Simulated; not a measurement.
# Pt6Ba2Cu2, PBE: a self-consistent calculation at fixed positions

Program: an electronic-structure code (development build), plane waves with its own PAW datasets. The cell is a known structure type with other elements put in, at an estimated volume. It was generated, and needn't be a real material.

## Input

Lengths are in Å, energies in eV and positions fractional. Keys for the starting density, mixing and convergence are left out.

```yaml
crystal:
  lattice:
    - [6.191769, 0.0, 0.0]
    - [-3.095884, 5.362234, 0.0]
    - [0.0, 0.0, 5.231024]
  atoms:
    - { symbol: Pt, position: [0.1495, 0.299, 0.25] }
    - { symbol: Pt, position: [0.8505, 0.1495, 0.75] }
    - { symbol: Pt, position: [0.701, 0.8505, 0.25] }
    - { symbol: Pt, position: [0.8505, 0.701, 0.75] }
    - { symbol: Pt, position: [0.1495, 0.8505, 0.25] }
    - { symbol: Pt, position: [0.299, 0.1495, 0.75] }
    - { symbol: Ba, position: [0.3333, 0.6667, 0.75] }
    - { symbol: Ba, position: [0.6666, 0.3333, 0.25] }
    - { symbol: Cu, position: [0.0, 0.0, 0.0] }
    - { symbol: Cu, position: [0.0, 0.0, 0.5] }
kpoints:
  mp_grid: { grid: [4, 4, 4], shift: [0.0, 0.0, 0.5] }
magnetization:
  spin_polarized: false
scf:
  occupations: { method: fermi_dirac }
  lower_state_search: "off"
hamiltonian:
  pseudopotentials: { kind: paw }
  xc: pbe
basis:
  ecutwfc: 420
```

## Result

- Free energy: -100271.6209 eV per cell, -10027.1621 eV per atom (its zero depends on the PAW datasets)
- Energy extrapolated to zero smearing: -100271.5033 eV per cell
- Valence electrons: 166
- k-points at the start of the run: 14
- Spin: not polarised

Electrons near each atom are the smooth valence density's integral over a sphere (radii in Å: Pt 1.40, Ba 1.40, Cu 1.40). The spheres may overlap, only waves up to 11 Å⁻¹ are summed, and the values aren't ionic charges.

| Atom | Electrons |
|---|---|
| Pt 1 | 17.60 |
| Pt 2 | 17.60 |
| Pt 3 | 17.60 |
| Pt 4 | 17.60 |
| Pt 5 | 17.60 |
| Pt 6 | 17.60 |
| Ba 7 | 7.54 |
| Ba 8 | 7.54 |
| Cu 9 | 22.65 |
| Cu 10 | 22.65 |

Long-wave Fourier components of the smooth valence density, as its integral over the cell times exp(-iG·r), in electrons:

| h k l | d, Å | Re | Im |
|---|---|---|---|
| 0 1 0 | 5.362 | 54.4 | 0.00 |
| 1 0 0 | 5.362 | 54.4 | 0.00 |
| 1 -1 0 | 5.362 | 54.4 | 0.00 |
| 0 1 1 | 3.744 | 8.59 | 0.00 |
| 0 1 -1 | 3.744 | -8.59 | 0.00 |
| 1 0 1 | 3.744 | -8.60 | 0.00 |
| 1 0 -1 | 3.744 | 8.60 | 0.00 |
| 1 -1 1 | 3.744 | 8.60 | 0.00 |
| 1 -1 -1 | 3.744 | -8.60 | 0.00 |
| 1 1 0 | 3.096 | 16.6 | 0.00 |
| 1 -2 0 | 3.096 | 16.6 | 0.00 |
| 2 -1 0 | 3.096 | 16.6 | 0.00 |
| 0 2 0 | 2.681 | -2.74 | 0.00 |
| 2 0 0 | 2.681 | -2.73 | 0.00 |

This state isn't known to be the ground state.
